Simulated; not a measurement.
# Cs2PdCl4, r2SCAN: a self-consistent calculation at fixed positions

Program: an electronic-structure code (development build), plane waves with its own PAW datasets. The cell matches entry 1532216 of the Crystallography Open Database, at 0.993 times its volume per atom.

## Input

Lengths are in Å, energies in eV and positions fractional. Keys for the starting density, mixing and convergence are left out.

```yaml
crystal:
  lattice:
    - [7.398705, 0.0, 0.0]
    - [0.0, 7.398705, 0.0]
    - [0.0, 0.0, 4.668414]
  atoms:
    - { symbol: Cs, position: [0.0, 0.5, 0.5] }
    - { symbol: Cs, position: [0.5, 0.0, 0.5] }
    - { symbol: Pd, position: [0.0, 0.0, 0.0] }
    - { symbol: Cl, position: [0.221, 0.221, 0.0] }
    - { symbol: Cl, position: [0.779, 0.221, 0.0] }
    - { symbol: Cl, position: [0.779, 0.779, 0.0] }
    - { symbol: Cl, position: [0.221, 0.779, 0.0] }
kpoints:
  mp_grid: { grid: [3, 3, 4], shift: [0.5, 0.5, 0.5] }
magnetization:
  spin_polarized: false
scf:
  occupations: { method: fermi_dirac }
  lower_state_search: "off"
hamiltonian:
  pseudopotentials: { kind: paw }
  xc: r2scan
basis:
  ecutwfc: 500
```

## Result

- Free energy: -22703.2298 eV per cell, -3243.3185 eV per atom (its zero depends on the PAW datasets)
- Energy extrapolated to zero smearing: -22703.2298 eV per cell
- Valence electrons: 64
- k-points at the start of the run: 6
- Spin: not polarised

Electrons near each atom are the smooth valence density's integral over a sphere (radii in Å: Cs 1.40, Pd 1.40, Cl 1.28). The spheres may overlap, only waves up to 11 Å⁻¹ are summed, and the values aren't ionic charges.

| Atom | Electrons |
|---|---|
| Cs 1 | 6.69 |
| Cs 2 | 6.69 |
| Pd 3 | 17.39 |
| Cl 4 | 6.26 |
| Cl 5 | 6.26 |
| Cl 6 | 6.26 |
| Cl 7 | 6.26 |

Long-wave Fourier components of the smooth valence density, as its integral over the cell times exp(-iG·r), in electrons:

| h k l | d, Å | Re | Im |
|---|---|---|---|
| 0 1 0 | 7.399 | 21.2 | 0.00 |
| 1 0 0 | 7.399 | 21.2 | 0.00 |
| 1 1 0 | 5.232 | 3.99 | 0.00 |
| 1 -1 0 | 5.232 | 3.99 | 0.00 |
| 0 0 1 | 4.668 | 25.2 | 0.00 |
| 0 1 1 | 3.948 | 17.1 | 0.00 |
| 0 1 -1 | 3.948 | 17.1 | 0.00 |
| 1 0 1 | 3.948 | 17.1 | 0.00 |
| 1 0 -1 | 3.948 | 17.1 | 0.00 |
| 0 2 0 | 3.699 | 4.92 | 0.00 |
| 2 0 0 | 3.699 | 4.92 | 0.00 |
| 1 1 1 | 3.483 | 21.1 | 0.00 |
| 1 1 -1 | 3.483 | 21.1 | 0.00 |
| 1 -1 1 | 3.483 | 21.1 | 0.00 |

This state isn't known to be the ground state.
